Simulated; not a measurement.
# Li2Tm2N4, PBE +U: a self-consistent calculation at fixed positions

Program: an electronic-structure code (development build), plane waves with its own PAW datasets. The cell is a known structure type with other elements put in, at an estimated volume. It was generated, and needn't be a real material.

## Input

Lengths are in Å, energies in eV and positions fractional. Keys for the starting density, mixing and convergence are left out.

```yaml
crystal:
  lattice:
    - [1.61269207, 2.79326216, 0.0]
    - [-1.61269207, 2.79326216, 0.0]
    - [-3.22538414, 1.86216875, 10.54383093]
  atoms:
    - { symbol: Li, position: [0.5, 0.0, 0.25] }
    - { symbol: Li, position: [0.5, 0.0, 0.75] }
    - { symbol: Tm, position: [0.0, 0.0, 0.0], spin: 2.0 }
    - { symbol: Tm, position: [0.0, 0.0, 0.5], spin: -2.0 }
    - { symbol: "N", position: [0.264, 0.472, 0.396] }
    - { symbol: "N", position: [0.264, 0.472, 0.896] }
    - { symbol: "N", position: [0.736, 0.528, 0.104] }
    - { symbol: "N", position: [0.736, 0.528, 0.604] }
kpoints:
  mp_grid: { grid: [6, 7, 2], shift: [0.5, 0.5, 0.5] }
magnetization:
  spin_polarized: true
scf:
  occupations: { method: fermi_dirac, width: 0.0499 }
hamiltonian:
  pseudopotentials: { kind: paw }
  xc: pbe
  hubbard:
    projectors: all-electron-ortho-atomic
    sites: [{ species: Tm, l: f, u_eff: 3.57 }]
basis:
  ecutwfc: 420
```

## Result

- Free energy: -27768.0807 eV per cell, -3471.0101 eV per atom (its zero depends on the PAW datasets)
- Energy extrapolated to zero smearing: -27768.0716 eV per cell
- Valence electrons: 72
- k-points at the start of the run: 42
- Spin: collinear
- Total spin moment of the cell: about 0.0 μB

Electrons near each atom are the smooth valence density's integral over a sphere (radii in Å: Li 1.40, Tm 1.40, N 1.02). The spheres may overlap, only waves up to 11 Å⁻¹ are summed, and the values aren't ionic charges. The spin moments are the program's own, from other spheres that don't overlap.

| Atom | Electrons | Spin moment, μB |
|---|---|---|
| Li 1 | 2.71 | 0.00 |
| Li 2 | 2.71 | 0.00 |
| Tm 3 | 21.61 | 1.75 |
| Tm 4 | 21.61 | -1.75 |
| N 5 | 4.80 | 0.57 |
| N 6 | 4.80 | -0.57 |
| N 7 | 4.80 | -0.57 |
| N 8 | 4.80 | 0.57 |

Long-wave Fourier components of the smooth valence density, as its integral over the cell times exp(-iG·r), in electrons:

| h k l | d, Å | Re | Im |
|---|---|---|---|
| 0 0 2 | 5.272 | 39.5 | 0.00 |
| 0 1 2 | 2.751 | 25.0 | 0.00 |
| 1 0 0 | 2.751 | 25.0 | 0.00 |
| 1 1 0 | 2.751 | 25.0 | 0.00 |
| 0 0 4 | 2.636 | 21.9 | 0.00 |
| 0 1 0 | 2.634 | 20.3 | 0.00 |
| 1 0 -2 | 2.634 | 20.3 | 0.00 |
| 1 1 2 | 2.634 | 20.3 | 0.00 |
| 0 1 4 | 2.281 | 38.6 | 0.00 |
| 1 0 2 | 2.281 | 38.5 | 0.00 |
| 1 1 -2 | 2.281 | 38.5 | 0.00 |
| 1 1 4 | 2.094 | 17.0 | 0.00 |
| 0 1 -2 | 2.094 | 17.0 | 0.00 |
| 1 0 -4 | 2.094 | 17.0 | 0.00 |

This state isn't known to be the ground state. An open f shell has many self-consistent states, and a run often ends in a higher one.
